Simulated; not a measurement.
# Se4Ho4, PBE +U: a self-consistent calculation at fixed positions

Program: an electronic-structure code (development build), plane waves with its own PAW datasets. The cell is strained, with displaced atoms. It was generated, and needn't be a real material.

## Input

Lengths are in Å, energies in eV and positions fractional. Keys for the starting density, mixing and convergence are left out.

```yaml
crystal:
  lattice:
    - [-2.626269, 0.069883, 2.823906]
    - [2.711326, -5.487199, 2.769197]
    - [2.606016, 5.521655, 2.94342]
  atoms:
    - { symbol: Se, position: [0.992919, 0.246493, 0.74756] }
    - { symbol: Se, position: [0.007603, 0.75104, 0.24123] }
    - { symbol: Se, position: [0.509238, 0.253385, 0.246964] }
    - { symbol: Se, position: [0.495698, 0.747972, 0.750489] }
    - { symbol: Ho, position: [0.008657, 0.996431, 0.999736] }
    - { symbol: Ho, position: [0.001412, 0.493781, 0.494504] }
    - { symbol: Ho, position: [0.504011, 0.999189, 0.498697] }
    - { symbol: Ho, position: [0.494369, 0.494237, 0.990553] }
kpoints:
  mp_grid: { grid: [5, 3, 3], shift: [0.5, 0.5, 0.5] }
magnetization:
  spin_polarized: false
scf:
  occupations: { method: fermi_dirac }
hamiltonian:
  pseudopotentials: { kind: paw }
  xc: pbe
  hubbard:
    projectors: all-electron-ortho-atomic
    sites: [{ species: Ho, l: f, u_eff: 5.05 }]
basis:
  ecutwfc: 420
```

## Result

- Free energy: -67148.0556 eV per cell, -8393.5070 eV per atom (its zero depends on the PAW datasets)
- Energy extrapolated to zero smearing: -67147.8205 eV per cell
- Valence electrons: 148
- k-points at the start of the run: 23
- Spin: not polarised

Electrons near each atom are the smooth valence density's integral over a sphere (radii in Å: Se 1.40, Ho 1.40). The spheres may overlap, only waves up to 11 Å⁻¹ are summed, and the values aren't ionic charges.

| Atom | Electrons |
|---|---|
| Se 1 | 15.43 |
| Se 2 | 15.41 |
| Se 3 | 15.42 |
| Se 4 | 15.42 |
| Ho 5 | 19.21 |
| Ho 6 | 19.18 |
| Ho 7 | 19.17 |
| Ho 8 | 19.21 |

Eigenvalues of the Hubbard occupation matrices (for one spin):

- Ho 5 4f: 0.01 0.31 0.99 1.00 1.00 1.00 1.00
- Ho 6 4f: 0.01 0.31 0.99 1.00 1.00 1.00 1.00
- Ho 7 4f: 0.01 0.31 0.99 1.00 1.00 1.00 1.00
- Ho 8 4f: 0.01 0.31 0.99 0.99 1.00 1.00 1.00

Long-wave Fourier components of the smooth valence density, as its integral over the cell times exp(-iG·r), in electrons:

| h k l | d, Å | Re | Im |
|---|---|---|---|
| 0 0 1 | 6.375 | 0.88 | 0.36 |
| 0 1 0 | 6.334 | -0.06 | -0.88 |
| 0 1 -1 | 5.502 | 0.01 | 1.36 |
| 0 1 1 | 3.892 | 0.01 | 0.82 |
| 1 0 0 | 3.845 | -0.01 | -0.81 |
| 1 0 1 | 3.414 | 0.17 | -2.85 |
| 1 1 0 | 3.343 | 2.79 | 0.41 |
| 0 1 -2 | 3.327 | -0.29 | 1.81 |
| 0 2 -1 | 3.309 | -2.18 | 0.19 |
| 1 -1 0 | 3.233 | -1.34 | 0.02 |
| 1 -1 1 | 3.205 | 11.1 | -1.26 |
| 0 0 2 | 3.188 | 11.1 | 0.97 |
| 1 0 -1 | 3.182 | 0.27 | -0.34 |
| 0 2 0 | 3.167 | 11.0 | 2.75 |

A later search on this cell and these settings reached a lower state, so the state above isn't the ground state.
